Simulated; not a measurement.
# As2Rb2H4O8, r2SCAN: a self-consistent calculation at fixed positions

Program: an electronic-structure code (development build), plane waves with its own PAW datasets. The cell is a known structure type with other elements put in, at an estimated volume. It was generated, and needn't be a real material.

## Input

Lengths are in Å, energies in eV and positions fractional. Keys for the starting density, mixing and convergence are left out.

```yaml
crystal:
  lattice:
    - [6.224415, 0.0, 4.598721]
    - [0.0, 6.261741, 0.0]
    - [-1.596941, 0.0, 4.598721]
  atoms:
    - { symbol: As, position: [0.2458, 0.75, 0.2883] }
    - { symbol: As, position: [0.7542, 0.25, 0.7117] }
    - { symbol: Rb, position: [0.2619, 0.25, 0.7904] }
    - { symbol: Rb, position: [0.7381, 0.75, 0.2096] }
    - { symbol: H, position: [0.413101, 0.75, 0.791759] }
    - { symbol: H, position: [0.586899, 0.25, 0.208241] }
    - { symbol: O, position: [0.3998, 0.75, 0.9987] }
    - { symbol: O, position: [0.6002, 0.25, 0.0013] }
    - { symbol: O, position: [0.3355, 0.75, 0.5204] }
    - { symbol: O, position: [0.6645, 0.25, 0.4796] }
    - { symbol: H, position: [0.0, 0.5, 0.5] }
    - { symbol: H, position: [0.0, 0.0, 0.5] }
    - { symbol: O, position: [0.1303, 0.55, 0.2878] }
    - { symbol: O, position: [0.8697, 0.05, 0.7122] }
    - { symbol: O, position: [0.8697, 0.45, 0.7122] }
    - { symbol: O, position: [0.1303, 0.95, 0.2878] }
kpoints:
  mp_grid: { grid: [3, 3, 4], shift: [0.5, 0.0, 0.5] }
magnetization:
  spin_polarized: false
scf:
  occupations: { method: fermi_dirac }
  lower_state_search: "off"
hamiltonian:
  pseudopotentials: { kind: paw }
  xc: r2scan
basis:
  ecutwfc: 500
```

## Result

- Free energy: -20893.9980 eV per cell, -1305.8749 eV per atom (its zero depends on the PAW datasets)
- Energy extrapolated to zero smearing: -20893.9980 eV per cell
- Valence electrons: 100
- k-points at the start of the run: 12
- Spin: not polarised

Electrons near each atom are the smooth valence density's integral over a sphere (radii in Å: As 1.40, Rb 1.40, H 0.66, O 0.95). The spheres may overlap, only waves up to 11 Å⁻¹ are summed, and the values aren't ionic charges.

| Atom | Electrons |
|---|---|
| As 1 | 19.73 |
| As 2 | 19.73 |
| Rb 3 | 7.44 |
| Rb 4 | 7.44 |
| H 5 | 1.00 |
| H 6 | 1.00 |
| O 7 | 6.19 |
| O 8 | 6.19 |
| O 9 | 6.11 |
| O 10 | 6.11 |
| H 11 | 0.73 |
| H 12 | 0.73 |
| O 13 | 6.08 |
| O 14 | 6.08 |
| O 15 | 6.08 |
| O 16 | 6.08 |

Long-wave Fourier components of the smooth valence density, as its integral over the cell times exp(-iG·r), in electrons:

| h k l | d, Å | Re | Im |
|---|---|---|---|
| 1 0 0 | 7.388 | 0.39 | 0.00 |
| 1 1 0 | 4.777 | 33.3 | 0.00 |
| 1 -1 0 | 4.777 | -33.3 | 0.00 |
| 0 0 1 | 4.648 | -8.71 | 0.00 |
| 1 0 1 | 4.599 | -33.6 | 0.00 |
| 0 1 1 | 3.732 | 35.2 | 0.00 |
| 0 1 -1 | 3.732 | -35.2 | 0.00 |
| 1 1 1 | 3.707 | -5.92 | 0.00 |
| 1 -1 1 | 3.707 | 5.92 | 0.00 |
| 2 0 0 | 3.694 | -33.6 | 0.00 |
| 1 0 -1 | 3.493 | 15.7 | 0.00 |
| 2 0 1 | 3.432 | -14.1 | 0.00 |
| 2 1 0 | 3.182 | -10.1 | 0.00 |
| 2 -1 0 | 3.182 | 10.1 | 0.00 |

This state isn't known to be the ground state.
